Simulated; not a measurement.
# Fe2O2Cl2, r2SCAN: a self-consistent calculation at fixed positions

Program: an electronic-structure code (development build), plane waves with its own PAW datasets. The cell is a slab in vacuum. It was generated, and needn't be a real material.

## Input

Lengths are in Å, energies in eV and positions fractional. Keys for the starting density, mixing and convergence are left out.

```yaml
crystal:
  lattice:
    - [3.711897, 0.0, 0.0]
    - [0.01028, -3.254182, 0.0]
    - [0.0, 0.0, 23.25787903]
  atoms:
    - { symbol: Fe, position: [0.99918, 0.514562, 0.42988094], spin: 4.0 }
    - { symbol: Fe, position: [0.506058, 0.006364, 0.36546755], spin: 4.0 }
    - { symbol: O, position: [0.989991, 0.992848, 0.37277824] }
    - { symbol: O, position: [0.505714, 0.501821, 0.42694049] }
    - { symbol: Cl, position: [0.013381, 0.012624, 0.50336443] }
    - { symbol: Cl, position: [0.528435, 0.524574, 0.63453245] }
kpoints:
  mp_grid: { grid: [5, 6, 1], shift: [0.5, 0.0, 0.0] }
magnetization:
  spin_polarized: true
scf:
  occupations: { method: fermi_dirac, width: 0.0112 }
hamiltonian:
  pseudopotentials: { kind: paw }
  xc: r2scan
efield:
  axis: 3
  dipole_correction: true
basis:
  ecutwfc: 500
```

## Result

- Free energy: -12274.9259 eV per cell, -2045.8210 eV per atom (its zero depends on the PAW datasets)
- Energy extrapolated to zero smearing: -12274.9254 eV per cell
- Valence electrons: 58
- k-points at the start of the run: 16
- Spin: collinear
- Total spin moment of the cell: about 9.7 μB

Electrons near each atom are the smooth valence density's integral over a sphere (radii in Å: Fe 1.40, O 0.95, Cl 1.28). The spheres may overlap, only waves up to 11 Å⁻¹ are summed, and the values aren't ionic charges. The spin moments are the program's own, from other spheres that don't overlap.

| Atom | Electrons | Spin moment, μB |
|---|---|---|
| Fe 1 | 16.08 | 3.56 |
| Fe 2 | 15.88 | 3.03 |
| O 3 | 5.82 | 0.25 |
| O 4 | 5.78 | 0.42 |
| Cl 5 | 6.22 | 0.29 |
| Cl 6 | 5.84 | 0.90 |

Long-wave Fourier components of the smooth valence density, as the integral over the cell of the density times exp(-iG·r), in electrons:

| h k l | d, Å | Re | Im |
|---|---|---|---|
| 0 0 1 | 23.258 | -45.9 | -20.2 |
| 0 0 2 | 11.629 | 17.3 | 31.0 |
| 0 0 3 | 7.753 | 10.6 | -28.6 |
| 0 0 4 | 5.814 | -23.4 | 16.5 |
| 0 0 5 | 4.652 | 18.5 | -2.83 |
| 0 0 6 | 3.876 | -4.74 | -5.39 |
| 1 0 0 | 3.712 | -0.04 | 1.46 |
| 1 0 1 | 3.666 | -3.24 | -1.35 |
| 1 0 -1 | 3.666 | -3.51 | -0.47 |
| 1 0 2 | 3.536 | 10.4 | 1.77 |
| 1 0 -2 | 3.536 | 10.9 | -2.48 |
| 1 0 3 | 3.348 | -15.0 | -3.69 |
| 1 0 -3 | 3.348 | -15.7 | 6.61 |
| 0 0 7 | 3.323 | -5.75 | 6.07 |

This state isn't known to be the ground state.
